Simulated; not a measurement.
# NiO3La, r2SCAN +U: a self-consistent calculation at fixed positions

Program: an electronic-structure code (development build), plane waves with its own PAW datasets. The cell is a known structure type with other elements put in, at an estimated volume. It was generated, and needn't be a real material.

## Input

Lengths are in Å, energies in eV and positions fractional. Keys for the starting density, mixing and convergence are left out.

```yaml
crystal:
  lattice:
    - [3.87984346, 0.0, 0.0]
    - [0.0, 3.87984346, 0.0]
    - [0.0, 0.0, 3.87984346]
  atoms:
    - { symbol: Ni, position: [0.0, 0.0, 0.0], spin: 3.0 }
    - { symbol: O, position: [0.5, 0.0, 0.0] }
    - { symbol: O, position: [0.0, 0.5, 0.0] }
    - { symbol: O, position: [0.0, 0.0, 0.5] }
    - { symbol: La, position: [0.5, 0.5, 0.5] }
kpoints:
  mp_grid: { grid: [5, 5, 5], shift: [0.0, 0.0, 0.0] }
magnetization:
  spin_polarized: true
scf:
  occupations: { method: gaussian, width: 0.0247 }
hamiltonian:
  pseudopotentials: { kind: paw }
  xc: r2scan
  hubbard:
    projectors: all-electron-ortho-atomic
    sites: [{ species: Ni, l: d, u_eff: 5.9 }]
basis:
  ecutwfc: 500
```

## Result

- Free energy: -13818.3469 eV per cell, -2763.6694 eV per atom (its zero depends on the PAW datasets)
- Energy extrapolated to zero smearing: -13818.3466 eV per cell
- Valence electrons: 47
- k-points at the start of the run: 10
- Spin: collinear
- Total spin moment of the cell: about 1.0 μB

Electrons near each atom are the smooth valence density's integral over a sphere (radii in Å: Ni 1.38, O 0.95, La 1.40). The spheres may overlap, only waves up to 11 Å⁻¹ are summed, and the values aren't ionic charges. The spin moments are the program's own, from other spheres that don't overlap.

| Atom | Electrons | Spin moment, μB |
|---|---|---|
| Ni 1 | 18.48 | 1.45 |
| O 2 | 5.71 | -0.17 |
| O 3 | 5.71 | -0.17 |
| O 4 | 5.71 | -0.17 |
| La 5 | 8.04 | 0.01 |

Eigenvalues of the Hubbard occupation matrices (spin up; spin down):

- Ni 1 3d: 0.91 0.91 1.00 1.00 1.00; 0.16 0.16 1.00 1.00 1.00

Long-wave Fourier components of the smooth valence density, as its integral over the cell times exp(-iG·r), in electrons:

| h k l | d, Å | Re | Im |
|---|---|---|---|
| 0 0 1 | 3.880 | 14.2 | 0.00 |
| 0 1 0 | 3.880 | 14.2 | 0.00 |
| 1 0 0 | 3.880 | 14.2 | 0.00 |
| 0 1 1 | 2.744 | 11.9 | 0.00 |
| 0 1 -1 | 2.744 | 11.9 | 0.00 |
| 1 0 1 | 2.744 | 11.9 | 0.00 |
| 1 0 -1 | 2.744 | 11.9 | 0.00 |
| 1 1 0 | 2.744 | 11.9 | 0.00 |
| 1 -1 0 | 2.744 | 11.9 | 0.00 |
| 1 1 1 | 2.240 | -1.24 | 0.00 |
| 1 1 -1 | 2.240 | -1.24 | 0.00 |
| 1 -1 1 | 2.240 | -1.24 | 0.00 |
| 1 -1 -1 | 2.240 | -1.24 | 0.00 |
| 0 0 2 | 1.940 | 20.1 | 0.00 |

This state isn't known to be the ground state.
